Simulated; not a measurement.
# Yb4Cd4Zn4, PBE: a self-consistent calculation at fixed positions

Program: an electronic-structure code (development build), plane waves with its own PAW datasets. The cell is a known structure type with other elements put in, then strained and with its atoms displaced. It was generated, and needn't be a real material.

## Input

Lengths are in Å, energies in eV and positions fractional. Keys for the starting density, mixing and convergence are left out.

```yaml
crystal:
  lattice:
    - [7.127118, -0.011397, -0.007088]
    - [-0.006744, 4.210356, -0.000478]
    - [-0.008484, -0.000968, 8.499141]
  atoms:
    - { symbol: Yb, position: [0.050991, 0.308017, 0.700203] }
    - { symbol: Yb, position: [0.458782, 0.727886, 0.161307] }
    - { symbol: Yb, position: [0.503352, 0.235658, 0.807879] }
    - { symbol: Yb, position: [0.95133, 0.755681, 0.334486] }
    - { symbol: Cd, position: [0.107178, 0.291578, 0.067087] }
    - { symbol: Cd, position: [0.342735, 0.721054, 0.532284] }
    - { symbol: Cd, position: [0.62701, 0.254015, 0.425661] }
    - { symbol: Cd, position: [0.864681, 0.750764, 0.936813] }
    - { symbol: Zn, position: [0.269445, 0.278093, 0.370054] }
    - { symbol: Zn, position: [0.245118, 0.677747, 0.887201] }
    - { symbol: Zn, position: [0.751682, 0.226023, 0.13185] }
    - { symbol: Zn, position: [0.766301, 0.788827, 0.600724] }
kpoints:
  mp_grid: { grid: [3, 4, 2], shift: [0.5, 0.0, 0.5] }
magnetization:
  spin_polarized: false
scf:
  occupations: { method: fermi_dirac }
  lower_state_search: "off"
hamiltonian:
  pseudopotentials: { kind: paw }
  xc: pbe
basis:
  ecutwfc: 420
```

## Result

- Free energy: -101475.4122 eV per cell, -8456.2844 eV per atom (its zero depends on the PAW datasets)
- Energy extrapolated to zero smearing: -101475.1695 eV per cell
- Valence electrons: 224
- k-points at the start of the run: 12
- Spin: not polarised

Electrons near each atom are the smooth valence density's integral over a sphere (radii in Å: Yb 1.40, Cd 1.40, Zn 1.40). The spheres may overlap, only waves up to 11 Å⁻¹ are summed, and the values aren't ionic charges.

| Atom | Electrons |
|---|---|
| Yb 1 | 22.12 |
| Yb 2 | 22.07 |
| Yb 3 | 22.04 |
| Yb 4 | 22.08 |
| Cd 5 | 18.98 |
| Cd 6 | 18.94 |
| Cd 7 | 18.94 |
| Cd 8 | 18.85 |
| Zn 9 | 11.49 |
| Zn 10 | 11.55 |
| Zn 11 | 11.39 |
| Zn 12 | 11.33 |

Long-wave Fourier components of the smooth valence density, as its integral over the cell times exp(-iG·r), in electrons:

| h k l | d, Å | Re | Im |
|---|---|---|---|
| 0 0 1 | 8.499 | 0.24 | -3.72 |
| 1 0 0 | 7.127 | 2.42 | -5.31 |
| 1 0 -1 | 5.466 | 2.80 | -4.20 |
| 1 0 1 | 5.456 | 16.0 | 2.74 |
| 0 0 2 | 4.250 | 1.46 | 7.52 |
| 0 1 0 | 4.210 | -16.8 | 0.47 |
| 0 1 -1 | 3.773 | -20.8 | 0.78 |
| 0 1 1 | 3.772 | 15.9 | -5.33 |
| 1 0 -2 | 3.653 | 4.95 | 1.52 |
| 1 0 2 | 3.647 | -4.55 | 1.40 |
| 1 -1 0 | 3.630 | -2.04 | 11.8 |
| 1 1 0 | 3.620 | -9.20 | 21.8 |
| 2 0 0 | 3.563 | 21.5 | 10.6 |
| 1 -1 -1 | 3.339 | 3.82 | 12.8 |

This state isn't known to be the ground state.
